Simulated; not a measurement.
# Sr2H2Br2, RPBE with spin-orbit coupling: a self-consistent calculation at fixed positions

Program: an electronic-structure code (development build), plane waves with its own PAW datasets. The cell is strained, with displaced atoms. It was generated, and needn't be a real material.

## Input

Lengths are in Å, energies in eV and positions fractional. Keys for the starting density, mixing and convergence are left out.

```yaml
crystal:
  lattice:
    - [4.295596, -0.056546, -0.08565]
    - [-0.056546, 4.273873, -0.029658]
    - [-0.146776, -0.050825, 7.404974]
  atoms:
    - { symbol: Sr, position: [0.002833, 0.499706, 0.15659] }
    - { symbol: Sr, position: [0.501317, 0.99779, 0.846556] }
    - { symbol: H, position: [0.995566, 0.000695, 0.997743] }
    - { symbol: H, position: [0.501428, 0.491392, 0.9989] }
    - { symbol: Br, position: [0.994682, 0.495303, 0.681937] }
    - { symbol: Br, position: [0.4925, 0.996078, 0.328568] }
kpoints:
  mp_grid: { grid: [4, 4, 3], shift: [0.0, 0.0, 0.5] }
magnetization:
  noncollinear: true
  spin_orbit: true
scf:
  occupations: { method: fermi_dirac }
hamiltonian:
  pseudopotentials: { kind: paw_fr }
  xc: rpbe
basis:
  ecutwfc: 420
```

## Result

- Free energy: -12722.7724 eV per cell, -2120.4621 eV per atom (its zero depends on the PAW datasets)
- Energy extrapolated to zero smearing: -12722.7724 eV per cell
- Valence electrons: 36
- k-points at the start of the run: 26
- Spin: spinor wavefunctions, with every site's spin moment under 0.01 μB

Electrons near each atom are the smooth valence density's integral over a sphere (radii in Å: Sr 1.40, H 0.66, Br 1.40). The spheres may overlap, only waves up to 11 Å⁻¹ are summed, and the values aren't ionic charges.

| Atom | Electrons |
|---|---|
| Sr 1 | 8.01 |
| Sr 2 | 8.02 |
| H 3 | 0.69 |
| H 4 | 0.69 |
| Br 5 | 6.13 |
| Br 6 | 6.13 |

Long-wave Fourier components of the smooth valence density, as the integral over the cell of the density times exp(-iG·r), in electrons:

| h k l | d, Å | Re | Im |
|---|---|---|---|
| 0 0 1 | 7.400 | 6.10 | 0.11 |
| 1 0 0 | 4.292 | 0.00 | -0.09 |
| 1 0 -1 | 3.779 | 0.57 | 2.31 |
| 0 1 -1 | 3.724 | -0.27 | -2.30 |
| 0 0 2 | 3.700 | -7.11 | 0.44 |
| 0 1 1 | 3.677 | -0.02 | 2.27 |
| 1 0 1 | 3.650 | -0.28 | -2.23 |
| 1 -1 0 | 3.069 | -13.8 | 0.09 |
| 1 1 0 | 2.988 | -13.2 | -0.28 |
| 1 0 -2 | 2.860 | -0.50 | 12.4 |
| 1 -1 -1 | 2.853 | -0.94 | 0.12 |
| 0 1 -2 | 2.817 | 0.60 | -12.1 |
| 1 -1 1 | 2.817 | -1.05 | 0.09 |
| 1 1 -1 | 2.808 | -1.07 | 0.24 |

This state isn't known to be the ground state.
